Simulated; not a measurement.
# F6ZrV, a composed functional: a self-consistent calculation at fixed positions

Program: an electronic-structure code (development build), plane waves with its own PAW datasets. The cell is disordered. It was generated, and needn't be a real material.

## Input

Lengths are in Å, energies in eV and positions fractional. Keys for the starting density, mixing and convergence are left out.

```yaml
crystal:
  lattice:
    - [5.274181, 0.188912, -0.674063]
    - [0.043661, 5.499324, -0.579112]
    - [0.002954, -0.162112, 4.668232]
  atoms:
    - { symbol: F, position: [0.788366, 0.961711, 0.433629] }
    - { symbol: F, position: [0.526402, 0.960723, 0.704666] }
    - { symbol: F, position: [0.146827, 0.338689, 0.641353] }
    - { symbol: F, position: [0.710765, 0.535656, 0.634959] }
    - { symbol: F, position: [0.919699, 0.821261, 0.783535] }
    - { symbol: F, position: [0.421779, 0.197987, 0.410495] }
    - { symbol: Zr, position: [0.365969, 0.702631, 0.139762] }
    - { symbol: V, position: [0.884412, 0.272753, 0.079378] }
kpoints:
  mp_grid: { grid: [4, 4, 4], shift: [0.5, 0.0, 0.5] }
magnetization:
  spin_polarized: false
scf:
  occupations: { method: fermi_dirac }
  lower_state_search: "off"
hamiltonian:
  pseudopotentials: { kind: paw }
  xc: { exchange: r2scan, correlation: pbesol }
basis:
  ecutwfc: 500
```

## Result

- Free energy: -11976.4509 eV per cell, -1497.0564 eV per atom (its zero depends on the PAW datasets)
- Energy extrapolated to zero smearing: -11976.3360 eV per cell
- Valence electrons: 67
- k-points at the start of the run: 32
- Spin: not polarised

Electrons near each atom are the smooth valence density's integral over a sphere (radii in Å: F 0.96, Zr 1.40, V 1.40). The spheres may overlap, only waves up to 11 Å⁻¹ are summed, and the values aren't ionic charges.

| Atom | Electrons |
|---|---|
| F 1 | 6.58 |
| F 2 | 6.60 |
| F 3 | 6.58 |
| F 4 | 6.59 |
| F 5 | 6.57 |
| F 6 | 6.56 |
| Zr 7 | 9.17 |
| V 8 | 11.09 |

Long-wave Fourier components of the smooth valence density, as its integral over the cell times exp(-iG·r), in electrons:

| h k l | d, Å | Re | Im |
|---|---|---|---|
| 0 1 0 | 5.472 | 3.72 | -3.49 |
| 1 0 0 | 5.273 | -0.41 | 9.25 |
| 0 0 1 | 4.592 | -5.93 | 5.23 |
| 1 1 0 | 3.874 | -5.28 | -1.62 |
| 0 1 -1 | 3.774 | 0.90 | 2.84 |
| 1 -1 0 | 3.724 | -2.52 | 10.3 |
| 1 0 -1 | 3.691 | 12.2 | -5.07 |
| 0 1 1 | 3.307 | -9.73 | 2.63 |
| 1 0 1 | 3.273 | 3.32 | 2.13 |
| 1 1 -1 | 3.271 | 17.5 | 3.50 |
| 1 -1 1 | 2.900 | -4.83 | 12.8 |
| 1 -1 -1 | 2.885 | -16.6 | -0.02 |
| 0 2 0 | 2.736 | -7.20 | 7.57 |
| 1 1 1 | 2.725 | 13.4 | -22.4 |

This state isn't known to be the ground state.
